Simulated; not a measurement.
# Hf2Lu4, a composed functional: a self-consistent calculation at fixed positions

Program: an electronic-structure code (development build), plane waves with its own PAW datasets. The cell is a known structure type with other elements put in, at an estimated volume. It was generated, and needn't be a real material.

## Input

Lengths are in Å, energies in eV and positions fractional. Keys for the starting density, mixing and convergence are left out.

```yaml
crystal:
  lattice:
    - [0.0, 4.100855, 4.100855]
    - [4.100855, 0.0, 4.100855]
    - [4.100855, 4.100855, 0.0]
  atoms:
    - { symbol: Hf, position: [0.0, 0.0, 0.0] }
    - { symbol: Hf, position: [0.25, 0.25, 0.25] }
    - { symbol: Lu, position: [0.625, 0.625, 0.625] }
    - { symbol: Lu, position: [0.125, 0.625, 0.625] }
    - { symbol: Lu, position: [0.625, 0.625, 0.125] }
    - { symbol: Lu, position: [0.625, 0.125, 0.625] }
kpoints:
  mp_grid: { grid: [2, 2, 2], shift: [0, 0, 0] }
magnetization:
  spin_polarized: false
scf:
  occupations: { method: fermi_dirac }
hamiltonian:
  pseudopotentials: { kind: paw }
  xc:
    exchange: pbe
    correlation: pbe
    exx: [{ coeff: 0.315, omega: 0.617 }, { coeff: 0.13 }]
basis:
  ecutwfc: 420
```

## Result

The hybrid ran on the mesh above. Its free energy and density were then corrected to a 4×4×4 mesh, by adding the change that a PBE run showed between the two meshes.

- Free energy: -90359.9716 eV per cell, -15059.9953 eV per atom (its zero depends on the PAW datasets)
- Valence electrons: 152
- k-points at the start of the run: 3
- Spin: not polarised

Electrons near each atom are the smooth valence density's integral over a sphere (radii in Å: Hf 1.40, Lu 1.40). The spheres may overlap, only waves up to 11 Å⁻¹ are summed, and the values aren't ionic charges.

| Atom | Electrons |
|---|---|
| Hf 1 | 23.72 |
| Hf 2 | 23.72 |
| Lu 3 | 23.26 |
| Lu 4 | 23.26 |
| Lu 5 | 23.26 |
| Lu 6 | 23.26 |

Long-wave Fourier components of the smooth valence density, as its integral over the cell times exp(-iG·r), in electrons:

| h k l | d, Å | Re | Im |
|---|---|---|---|
| 0 0 1 | 4.735 | -8.10 | 8.10 |
| 0 1 0 | 4.735 | -8.10 | 8.10 |
| 1 0 0 | 4.735 | -8.10 | 8.10 |
| 1 1 1 | 4.735 | -8.10 | -8.10 |
| 0 1 -1 | 2.900 | 33.9 | 0.00 |
| 1 0 -1 | 2.900 | 33.9 | 0.00 |
| 1 1 2 | 2.900 | 33.9 | 0.00 |
| 1 2 1 | 2.900 | 33.9 | 0.00 |
| 1 -1 0 | 2.900 | 33.9 | 0.00 |
| 2 1 1 | 2.900 | 33.9 | 0.00 |
| 0 1 2 | 2.473 | 36.2 | 36.2 |
| 0 2 1 | 2.473 | 36.2 | 36.2 |
| 1 0 2 | 2.473 | 36.2 | 36.2 |
| 1 1 -1 | 2.473 | 36.2 | -36.2 |

This state isn't known to be the ground state.
